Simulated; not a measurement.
# Ba4Ir4B4, r2SCAN with spin-orbit coupling: a self-consistent calculation at fixed positions

Program: an electronic-structure code (development build), plane waves with its own PAW datasets. The cell is a known structure type with other elements put in, at an estimated volume. It was generated, and needn't be a real material.

## Input

Lengths are in Å, energies in eV and positions fractional. Keys for the starting density, mixing and convergence are left out.

```yaml
crystal:
  lattice:
    - [0.0, 5.596925, 3.739436]
    - [0.0, -5.596925, 3.739436]
    - [6.399106, 0.0, -3.739436]
  atoms:
    - { symbol: Ba, position: [0.5, 0.5, 0.0] }
    - { symbol: Ba, position: [0.0, 0.5, 0.5] }
    - { symbol: Ba, position: [0.0, 0.5, 0.0] }
    - { symbol: Ba, position: [0.0, 0.0, 0.5] }
    - { symbol: Ir, position: [0.50734, 0.25734, 0.51468] }
    - { symbol: Ir, position: [0.24266, 0.99266, 0.98532] }
    - { symbol: Ir, position: [0.49266, 0.74266, 0.48532] }
    - { symbol: Ir, position: [0.75734, 0.00734, 0.01468] }
    - { symbol: B, position: [0.198, 0.302, 0.25] }
    - { symbol: B, position: [0.552, 0.948, 0.25] }
    - { symbol: B, position: [0.802, 0.698, 0.75] }
    - { symbol: B, position: [0.448, 0.052, 0.75] }
kpoints:
  mp_grid: { grid: [3, 3, 3], shift: [0.5, 0.5, 0.0] }
magnetization:
  noncollinear: true
  spin_orbit: true
scf:
  occupations: { method: methfessel_paxton, width: 0.2141 }
hamiltonian:
  pseudopotentials: { kind: paw_fr }
  xc: r2scan
basis:
  ecutwfc: 500
```

## Result

- Free energy: -72118.3766 eV per cell, -6009.8647 eV per atom (its zero depends on the PAW datasets)
- Energy extrapolated to zero smearing: -72118.3730 eV per cell
- Valence electrons: 120
- k-points at the start of the run: 8
- Spin: spinor wavefunctions, with every site's spin moment under 0.01 μB

Electrons near each atom are the smooth valence density's integral over a sphere (radii in Å: Ba 1.40, Ir 1.40, B 1.15). The spheres may overlap, only waves up to 11 Å⁻¹ are summed, and the values aren't ionic charges.

| Atom | Electrons |
|---|---|
| Ba 1 | 7.48 |
| Ba 2 | 7.48 |
| Ba 3 | 7.48 |
| Ba 4 | 7.48 |
| Ir 5 | 15.63 |
| Ir 6 | 15.63 |
| Ir 7 | 15.63 |
| Ir 8 | 15.63 |
| B 9 | 2.32 |
| B 10 | 2.32 |
| B 11 | 2.32 |
| B 12 | 2.32 |

Long-wave Fourier components of the smooth valence density, as its integral over the cell times exp(-iG·r), in electrons:

| h k l | d, Å | Re | Im |
|---|---|---|---|
| 0 1 0 | 5.593 | 16.6 | 0.00 |
| 0 1 -1 | 5.593 | 16.6 | 0.00 |
| 1 0 0 | 5.593 | -16.6 | 0.00 |
| 1 0 -1 | 5.593 | 16.6 | 0.00 |
| 1 -1 1 | 4.213 | 9.90 | 0.00 |
| 1 -1 -1 | 4.213 | -9.90 | 0.00 |
| 0 1 1 | 3.518 | 14.9 | 0.00 |
| 0 1 -2 | 3.518 | 14.9 | 0.00 |
| 1 0 1 | 3.518 | 14.9 | 0.00 |
| 1 0 -2 | 3.518 | -14.9 | 0.00 |
| 1 -2 0 | 3.231 | 24.2 | 0.00 |
| 1 -2 1 | 3.231 | -24.2 | 0.00 |
| 2 -1 0 | 3.231 | -24.2 | 0.00 |
| 2 -1 -1 | 3.231 | -24.2 | 0.00 |

A later search on this cell and these settings reached a lower state, so the state above isn't the ground state.
